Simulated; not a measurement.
# Y2K2Fe4O10, PBE +U: a self-consistent calculation at fixed positions

Program: an electronic-structure code (development build), plane waves with its own PAW datasets. The cell is a known structure type with other elements put in, at an estimated volume. It was generated, and needn't be a real material.

## Input

Lengths are in Å, energies in eV and positions fractional. Keys for the starting density, mixing and convergence are left out.

```yaml
crystal:
  lattice:
    - [3.95862936, 0.0, 7.61986441]
    - [0.0, 3.94388901, 0.0]
    - [3.95862936, 0.0, -7.61986441]
  atoms:
    - { symbol: "Y", position: [0.25, 0.0, 0.75] }
    - { symbol: "Y", position: [0.75, 0.0, 0.25] }
    - { symbol: K, position: [0.0, 0.0, 0.0] }
    - { symbol: K, position: [0.5, 0.0, 0.5] }
    - { symbol: Fe, position: [0.38207, 0.5, 0.11793], spin: 4.0 }
    - { symbol: Fe, position: [0.88207, 0.5, 0.61793], spin: 4.0 }
    - { symbol: Fe, position: [0.11793, 0.5, 0.38207], spin: 4.0 }
    - { symbol: Fe, position: [0.61793, 0.5, 0.88207], spin: -4.0 }
    - { symbol: O, position: [0.25, 0.5, 0.25] }
    - { symbol: O, position: [0.75, 0.5, 0.75] }
    - { symbol: O, position: [0.407, 0.0, 0.093] }
    - { symbol: O, position: [0.907, 0.0, 0.593] }
    - { symbol: O, position: [0.093, 0.0, 0.407] }
    - { symbol: O, position: [0.593, 0.0, 0.907] }
    - { symbol: O, position: [0.15625, 0.5, 0.84375] }
    - { symbol: O, position: [0.65625, 0.5, 0.34375] }
    - { symbol: O, position: [0.34375, 0.5, 0.65625] }
    - { symbol: O, position: [0.84375, 0.5, 0.15625] }
kpoints:
  mp_grid: { grid: [3, 5, 3], shift: [0.5, 0.0, 0.5] }
magnetization:
  spin_polarized: true
scf:
  occupations: { method: fermi_dirac }
hamiltonian:
  pseudopotentials: { kind: paw }
  xc: pbe
  hubbard:
    projectors: all-electron-ortho-atomic
    sites: [{ species: Fe, l: d, u_eff: 5.08 }]
basis:
  ecutwfc: 420
```

## Result

- Free energy: -34370.7405 eV per cell, -1909.4856 eV per atom (its zero depends on the PAW datasets)
- Energy extrapolated to zero smearing: -34370.7396 eV per cell
- Valence electrons: 164
- k-points at the start of the run: 12
- Spin: collinear
- Total spin moment of the cell: about 0.0 μB

Electrons near each atom are the smooth valence density's integral over a sphere (radii in Å: Y 1.40, K 1.40, Fe 1.40, O 0.95). The spheres may overlap, only waves up to 11 Å⁻¹ are summed, and the values aren't ionic charges. The spin moments are the program's own, from other spheres that don't overlap.

| Atom | Electrons | Spin moment, μB |
|---|---|---|
| Y 1 | 8.86 | 0.00 |
| Y 2 | 8.86 | 0.00 |
| K 3 | 7.88 | 0.00 |
| K 4 | 7.88 | 0.00 |
| Fe 5 | 15.61 | -3.83 |
| Fe 6 | 15.61 | 3.83 |
| Fe 7 | 15.61 | 3.83 |
| Fe 8 | 15.61 | -3.83 |
| O 9 | 5.60 | 0.00 |
| O 10 | 5.60 | 0.00 |
| O 11 | 5.70 | -0.17 |
| O 12 | 5.70 | 0.17 |
| O 13 | 5.70 | 0.17 |
| O 14 | 5.70 | -0.17 |
| O 15 | 5.70 | 0.00 |
| O 16 | 5.70 | 0.00 |
| O 17 | 5.70 | 0.00 |
| O 18 | 5.70 | 0.00 |

Long-wave Fourier components of the smooth valence density, as its integral over the cell times exp(-iG·r), in electrons:

| h k l | d, Å | Re | Im |
|---|---|---|---|
| 1 0 -1 | 7.620 | -14.3 | 0.00 |
| 1 0 1 | 3.959 | -34.7 | 0.00 |
| 0 1 0 | 3.944 | -34.7 | 0.00 |
| 2 0 -2 | 3.810 | -42.0 | 0.00 |
| 0 0 2 | 3.513 | -6.39 | 0.00 |
| 2 0 0 | 3.513 | -6.39 | 0.00 |
| 1 1 -1 | 3.502 | -6.72 | 0.00 |
| 1 -1 -1 | 3.502 | -6.72 | 0.00 |
| 1 1 1 | 2.794 | 35.7 | 0.00 |
| 1 -1 1 | 2.794 | 35.7 | 0.00 |
| 1 0 -3 | 2.745 | 51.7 | 0.00 |
| 3 0 -1 | 2.745 | 51.7 | 0.00 |
| 2 1 -2 | 2.740 | 52.1 | 0.00 |
| 2 -1 -2 | 2.740 | 52.1 | 0.00 |

This state isn't known to be the ground state.
